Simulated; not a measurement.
# FeF8Na, r2SCAN: a self-consistent calculation at fixed positions

Program: an electronic-structure code (development build), plane waves with its own PAW datasets. The cell is a known structure type with other elements put in, then strained and with its atoms displaced. It was generated, and needn't be a real material.

## Input

Lengths are in Å, energies in eV and positions fractional. Keys for the starting density, mixing and convergence are left out.

```yaml
crystal:
  lattice:
    - [0.014892, 3.638606, 3.647745]
    - [3.573367, 0.04925, 3.613388]
    - [3.582592, 3.613474, 0.040024]
  atoms:
    - { symbol: Fe, position: [0.995527, 0.978666, 0.015065], spin: 4.0 }
    - { symbol: F, position: [0.785435, 0.200681, 0.234731] }
    - { symbol: F, position: [0.238009, 0.755619, 0.237232] }
    - { symbol: F, position: [0.202629, 0.751498, 0.785317] }
    - { symbol: F, position: [0.759671, 0.262503, 0.741258] }
    - { symbol: F, position: [0.248377, 0.218922, 0.766242] }
    - { symbol: F, position: [0.779158, 0.772449, 0.208827] }
    - { symbol: F, position: [0.283809, 0.203857, 0.255868] }
    - { symbol: F, position: [0.730446, 0.772328, 0.744109] }
    - { symbol: Na, position: [0.500214, 0.494641, 0.493794] }
kpoints:
  mp_grid: { grid: [4, 5, 4], shift: [0.5, 0.0, 0.5] }
magnetization:
  spin_polarized: true
scf:
  occupations: { method: fermi_dirac, width: 0.0126 }
hamiltonian:
  pseudopotentials: { kind: paw }
  xc: r2scan
basis:
  ecutwfc: 500
```

## Result

- Free energy: -12442.4849 eV per cell, -1244.2485 eV per atom (its zero depends on the PAW datasets)
- Energy extrapolated to zero smearing: -12442.4849 eV per cell
- Valence electrons: 81
- k-points at the start of the run: 40
- Spin: collinear
- Total spin moment of the cell: about 1.0 μB

Electrons near each atom are the smooth valence density's integral over a sphere (radii in Å: Fe 1.40, F 0.96, Na 1.40). The spheres may overlap, only waves up to 11 Å⁻¹ are summed, and the values aren't ionic charges. The spin moments are the program's own, from other spheres that don't overlap.

| Atom | Electrons | Spin moment, μB |
|---|---|---|
| Fe 1 | 20.89 | 1.97 |
| F 2 | 6.89 | 0.14 |
| F 3 | 6.81 | 0.07 |
| F 4 | 6.84 | 0.10 |
| F 5 | 6.74 | -0.07 |
| F 6 | 6.75 | -0.09 |
| F 7 | 6.94 | 0.15 |
| F 8 | 6.35 | -0.84 |
| F 9 | 6.35 | -0.83 |
| Na 10 | 9.95 | 0.00 |

Long-wave Fourier components of the smooth valence density, as its integral over the cell times exp(-iG·r), in electrons:

| h k l | d, Å | Re | Im |
|---|---|---|---|
| 1 1 1 | 4.190 | 8.18 | 0.45 |
| 1 0 0 | 4.167 | 8.43 | 0.45 |
| 0 0 1 | 4.129 | 9.04 | -1.38 |
| 0 1 0 | 4.114 | 11.4 | 1.99 |
| 1 1 0 | 3.610 | 19.4 | 4.11 |
| 1 0 1 | 3.601 | 19.5 | -1.33 |
| 0 1 1 | 3.571 | 20.0 | 0.53 |
| 2 1 1 | 2.576 | 15.7 | 3.26 |
| 1 1 2 | 2.544 | 16.1 | 0.19 |
| 1 2 1 | 2.540 | 16.1 | 0.19 |
| 1 0 -1 | 2.537 | 17.1 | 0.61 |
| 1 -1 0 | 2.527 | 15.9 | -2.99 |
| 0 1 -1 | 2.523 | 15.7 | 6.70 |
| 2 2 1 | 2.189 | 1.83 | 1.46 |

This state isn't known to be the ground state.
